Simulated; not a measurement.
# Bi2Sr2Au2, r2SCAN: a self-consistent calculation at fixed positions

Program: an electronic-structure code (development build), plane waves with its own PAW datasets. The cell is a known structure type with other elements put in, then strained and with its atoms displaced. It was generated, and needn't be a real material.

## Input

Lengths are in Å, energies in eV and positions fractional. Keys for the starting density, mixing and convergence are left out.

```yaml
crystal:
  lattice:
    - [2.424175, 4.01989, -0.001451]
    - [-2.481801, 4.053161, -0.046503]
    - [0.083191, -0.051123, 8.59274]
  atoms:
    - { symbol: Bi, position: [0.330447, 0.335205, 0.743094] }
    - { symbol: Bi, position: [0.678727, 0.656659, 0.256441] }
    - { symbol: Sr, position: [0.32331, 0.331759, 0.242878] }
    - { symbol: Sr, position: [0.648506, 0.68066, 0.745761] }
    - { symbol: Au, position: [0.998575, 0.995706, 0.002748] }
    - { symbol: Au, position: [0.015768, 0.003528, 0.50218] }
kpoints:
  mp_grid: { grid: [4, 4, 2], shift: [0.0, 0.0, 0.5] }
magnetization:
  spin_polarized: false
scf:
  occupations: { method: fermi_dirac }
  lower_state_search: "off"
hamiltonian:
  pseudopotentials: { kind: paw }
  xc: r2scan
basis:
  ecutwfc: 500
```

## Result

- Free energy: -58257.5137 eV per cell, -9709.5856 eV per atom (its zero depends on the PAW datasets)
- Energy extrapolated to zero smearing: -58257.4534 eV per cell
- Valence electrons: 88
- k-points at the start of the run: 16
- Spin: not polarised

Electrons near each atom are the smooth valence density's integral over a sphere (radii in Å: Bi 1.40, Sr 1.40, Au 1.40). The spheres may overlap, only waves up to 11 Å⁻¹ are summed, and the values aren't ionic charges.

| Atom | Electrons |
|---|---|
| Bi 1 | 13.08 |
| Bi 2 | 13.07 |
| Sr 3 | 8.30 |
| Sr 4 | 8.30 |
| Au 5 | 17.72 |
| Au 6 | 17.71 |

Long-wave Fourier components of the smooth valence density, as the integral over the cell of the density times exp(-iG·r), in electrons:

| h k l | d, Å | Re | Im |
|---|---|---|---|
| 0 0 1 | 8.591 | -0.99 | -0.06 |
| 0 0 2 | 4.296 | -4.70 | -1.93 |
| 0 1 0 | 4.218 | 12.5 | 0.02 |
| 1 0 0 | 4.166 | 13.2 | -1.64 |
| 1 1 0 | 4.036 | 12.0 | -1.52 |
| 0 1 -1 | 3.820 | -5.90 | -0.44 |
| 1 0 1 | 3.764 | 7.94 | -0.28 |
| 0 1 1 | 3.753 | 6.62 | 1.13 |
| 1 0 -1 | 3.734 | -7.05 | 2.58 |
| 1 1 -1 | 3.670 | 7.24 | 1.98 |
| 1 1 1 | 3.637 | -6.34 | 2.94 |
| 0 1 -2 | 3.043 | 37.9 | 0.52 |
| 1 0 2 | 3.006 | 34.2 | -1.20 |
| 0 1 2 | 2.977 | 34.6 | -0.33 |

This state isn't known to be the ground state.
